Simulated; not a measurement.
# Cd2Rh4O8, r2SCAN: a self-consistent calculation at fixed positions

Program: an electronic-structure code (development build), plane waves with its own PAW datasets. The cell is a slab in vacuum. It was generated, and needn't be a real material.

## Input

Lengths are in Å, energies in eV and positions fractional. Keys for the starting density, mixing and convergence are left out.

```yaml
crystal:
  lattice:
    - [6.22916, 0.0, 0.0]
    - [3.103878, -5.437488, 0.0]
    - [0.0, 0.0, 13.476946]
  atoms:
    - { symbol: Cd, position: [0.099355, 0.095413, 0.105149] }
    - { symbol: Cd, position: [0.436571, 0.420582, 0.200655] }
    - { symbol: Rh, position: [0.941441, 0.912355, 0.336093] }
    - { symbol: Rh, position: [0.451074, 0.911989, 0.333239] }
    - { symbol: Rh, position: [0.933086, 0.428728, 0.339132] }
    - { symbol: Rh, position: [0.757637, 0.761003, 0.147498] }
    - { symbol: O, position: [0.616626, 0.617829, 0.247485] }
    - { symbol: O, position: [0.474062, 0.902591, 0.051812] }
    - { symbol: O, position: [0.607972, 0.052228, 0.246377] }
    - { symbol: O, position: [0.089429, 0.092036, 0.26204] }
    - { symbol: O, position: [0.054272, 0.602105, 0.241231] }
    - { symbol: O, position: [0.919693, 0.906293, 0.04683] }
    - { symbol: O, position: [0.432311, 0.425024, 0.038176] }
    - { symbol: O, position: [0.892909, 0.474709, 0.046633] }
kpoints:
  mp_grid: { grid: [4, 4, 1], shift: [0.5, 0.5, 0.0] }
magnetization:
  spin_polarized: false
scf:
  occupations: { method: fermi_dirac, width: 0.1334 }
  lower_state_search: "off"
hamiltonian:
  pseudopotentials: { kind: paw }
  xc: r2scan
basis:
  ecutwfc: 500
```

## Result

- Free energy: -46721.5012 eV per cell, -3337.2501 eV per atom (its zero depends on the PAW datasets)
- Energy extrapolated to zero smearing: -46721.0241 eV per cell
- Valence electrons: 156
- k-points at the start of the run: 8
- Spin: not polarised

Electrons near each atom are the smooth valence density's integral over a sphere (radii in Å: Cd 1.40, Rh 1.40, O 0.95). The spheres may overlap, only waves up to 11 Å⁻¹ are summed, and the values aren't ionic charges.

| Atom | Electrons |
|---|---|
| Cd 1 | 18.80 |
| Cd 2 | 18.84 |
| Rh 3 | 16.02 |
| Rh 4 | 16.19 |
| Rh 5 | 16.03 |
| Rh 6 | 16.39 |
| O 7 | 5.68 |
| O 8 | 5.43 |
| O 9 | 5.67 |
| O 10 | 5.63 |
| O 11 | 5.64 |
| O 12 | 5.38 |
| O 13 | 5.23 |
| O 14 | 5.38 |

Long-wave Fourier components of the smooth valence density, as its integral over the cell times exp(-iG·r), in electrons:

| h k l | d, Å | Re | Im |
|---|---|---|---|
| 0 0 1 | 13.477 | 28.9 | -116 |
| 0 0 2 | 6.739 | -39.4 | -14.7 |
| 0 1 0 | 5.438 | 11.7 | 10.4 |
| 1 0 0 | 5.410 | 11.8 | 9.63 |
| 1 1 0 | 5.401 | -12.4 | -11.4 |
| 0 1 1 | 5.043 | 8.15 | -9.44 |
| 0 1 -1 | 5.043 | -8.63 | 3.59 |
| 1 0 1 | 5.020 | 5.64 | -7.90 |
| 1 0 -1 | 5.020 | -9.60 | 3.83 |
| 1 1 1 | 5.013 | -3.18 | 9.44 |
| 1 1 -1 | 5.013 | 8.45 | -10.0 |
| 0 0 3 | 4.492 | 21.8 | -7.02 |
| 0 1 2 | 4.232 | 0.86 | 0.57 |
| 0 1 -2 | 4.232 | 11.1 | -8.22 |

This state isn't known to be the ground state.
